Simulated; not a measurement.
# Ti2Pr2Bi2, r2SCAN: a self-consistent calculation at fixed positions

Program: an electronic-structure code (development build), plane waves with its own PAW datasets. The cell is a known structure type with other elements put in, then strained and with its atoms displaced. It was generated, and needn't be a real material.

## Input

Lengths are in Å, energies in eV and positions fractional. Keys for the starting density, mixing and convergence are left out.

```yaml
crystal:
  lattice:
    - [4.421102, 0.02824, 0.001199]
    - [0.02824, 4.429489, -0.007824]
    - [0.002293, -0.014959, 8.54237]
  atoms:
    - { symbol: Ti, position: [0.70574, 0.21882, 0.995776] }
    - { symbol: Ti, position: [0.304853, 0.738685, 0.980731] }
    - { symbol: Pr, position: [0.27411, 0.248051, 0.653163] }
    - { symbol: Pr, position: [0.763512, 0.737636, 0.357211] }
    - { symbol: Bi, position: [0.25723, 0.237087, 0.234108] }
    - { symbol: Bi, position: [0.763799, 0.73748, 0.794004] }
kpoints:
  mp_grid: { grid: [4, 4, 2], shift: [0.0, 0.0, 0.5] }
magnetization:
  spin_polarized: false
scf:
  occupations: { method: gaussian, width: 0.1439 }
  lower_state_search: standard
hamiltonian:
  pseudopotentials: { kind: paw }
  xc: r2scan
basis:
  ecutwfc: 500
```

## Result

- Free energy: -43727.4066 eV per cell, -7287.9011 eV per atom (its zero depends on the PAW datasets)
- Energy extrapolated to zero smearing: -43727.2420 eV per cell
- Valence electrons: 80
- k-points at the start of the run: 16
- Spin: not polarised

Electrons near each atom are the smooth valence density's integral over a sphere (radii in Å: Ti 1.40, Pr 1.40, Bi 1.40). The spheres may overlap, only waves up to 11 Å⁻¹ are summed, and the values aren't ionic charges.

| Atom | Electrons |
|---|---|
| Ti 1 | 10.77 |
| Ti 2 | 10.82 |
| Pr 3 | 10.36 |
| Pr 4 | 10.34 |
| Bi 5 | 13.06 |
| Bi 6 | 13.18 |

Long-wave Fourier components of the smooth valence density, as its integral over the cell times exp(-iG·r), in electrons:

| h k l | d, Å | Re | Im |
|---|---|---|---|
| 0 0 1 | 8.542 | 13.6 | 1.65 |
| 0 1 0 | 4.429 | 0.64 | 0.11 |
| 1 0 0 | 4.421 | -5.91 | 0.19 |
| 0 0 2 | 4.271 | -6.25 | 6.54 |
| 0 1 -1 | 3.938 | 9.64 | 2.53 |
| 1 0 1 | 3.927 | -11.8 | 0.94 |
| 0 1 1 | 3.926 | -7.06 | 0.36 |
| 1 0 -1 | 3.925 | 1.85 | 2.11 |
| 1 1 0 | 3.149 | -14.6 | 2.02 |
| 1 -1 0 | 3.109 | 13.6 | -1.87 |
| 0 1 -2 | 3.080 | 19.1 | 2.68 |
| 1 0 2 | 3.073 | -20.0 | 3.13 |
| 1 0 -2 | 3.071 | 10.7 | 1.14 |
| 0 1 2 | 3.069 | -17.1 | 0.69 |

This state isn't known to be the ground state.
